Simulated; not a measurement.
# EuO4GeV, r2SCAN: a self-consistent calculation at fixed positions

Program: an electronic-structure code (development build), plane waves with its own PAW datasets. The cell is a stack of two films. It was generated, and needn't be a real material.

## Input

Lengths are in Å, energies in eV and positions fractional. Keys for the starting density, mixing and convergence are left out.

```yaml
crystal:
  lattice:
    - [3.719171, -0.039391, 0.044408]
    - [-0.971223, 3.486651, 0.03449]
    - [0.091614, 0.101862, 7.268233]
  atoms:
    - { symbol: Eu, position: [0.904388, 0.767103, 0.303284], spin: 7.0 }
    - { symbol: O, position: [0.199187, 0.464744, 0.102319] }
    - { symbol: Ge, position: [0.7309, 0.805474, 0.804748] }
    - { symbol: V, position: [0.173815, 0.240853, 0.578875], spin: 2.0 }
    - { symbol: O, position: [0.735089, 0.283295, 0.826444] }
    - { symbol: O, position: [0.641966, 0.718175, 0.583314] }
    - { symbol: O, position: [0.238603, 0.812532, 0.814372] }
kpoints:
  mp_grid: { grid: [5, 5, 3], shift: [0.5, 0.5, 0.0] }
magnetization:
  spin_polarized: true
scf:
  occupations: { method: fermi_dirac, width: 0.0181 }
hamiltonian:
  pseudopotentials: { kind: paw }
  xc: r2scan
basis:
  ecutwfc: 500
```

## Result

- Free energy: -18269.6438 eV per cell, -2609.9491 eV per atom (its zero depends on the PAW datasets)
- Energy extrapolated to zero smearing: -18269.6436 eV per cell
- Valence electrons: 68
- k-points at the start of the run: 38
- Spin: collinear
- Total spin moment of the cell: about 10.0 μB

Electrons near each atom are the smooth valence density's integral over a sphere (radii in Å: Eu 1.40, O 0.95, Ge 1.40, V 1.40). The spheres may overlap, only waves up to 11 Å⁻¹ are summed, and the values aren't ionic charges. The spin moments are the program's own, from other spheres that don't overlap.

| Atom | Electrons | Spin moment, μB |
|---|---|---|
| Eu 1 | 14.95 | 6.40 |
| O 2 | 5.47 | -0.25 |
| Ge 3 | 15.18 | 0.01 |
| V 4 | 12.04 | 2.29 |
| O 5 | 5.82 | -0.08 |
| O 6 | 5.94 | 0.02 |
| O 7 | 5.76 | -0.11 |

Long-wave Fourier components of the smooth valence density, as its integral over the cell times exp(-iG·r), in electrons:

| h k l | d, Å | Re | Im |
|---|---|---|---|
| 0 0 1 | 7.265 | -6.32 | 13.2 |
| 0 0 2 | 3.632 | -14.1 | 4.25 |
| 1 0 0 | 3.571 | 10.7 | 7.24 |
| 0 1 0 | 3.475 | 0.26 | 14.6 |
| 1 0 1 | 3.245 | -7.57 | -8.07 |
| 0 1 1 | 3.169 | -0.06 | 7.51 |
| 1 0 -1 | 3.166 | 1.29 | 11.2 |
| 0 1 -1 | 3.102 | -4.39 | -3.42 |
| 1 -1 0 | 2.933 | 17.3 | 3.49 |
| 1 -1 1 | 2.722 | -19.8 | 1.48 |
| 1 -1 -1 | 2.717 | -5.26 | 0.52 |
| 1 0 2 | 2.587 | -19.0 | -11.3 |
| 0 1 2 | 2.546 | -18.0 | -8.45 |
| 1 0 -2 | 2.508 | 11.4 | -14.4 |

This state isn't known to be the ground state.
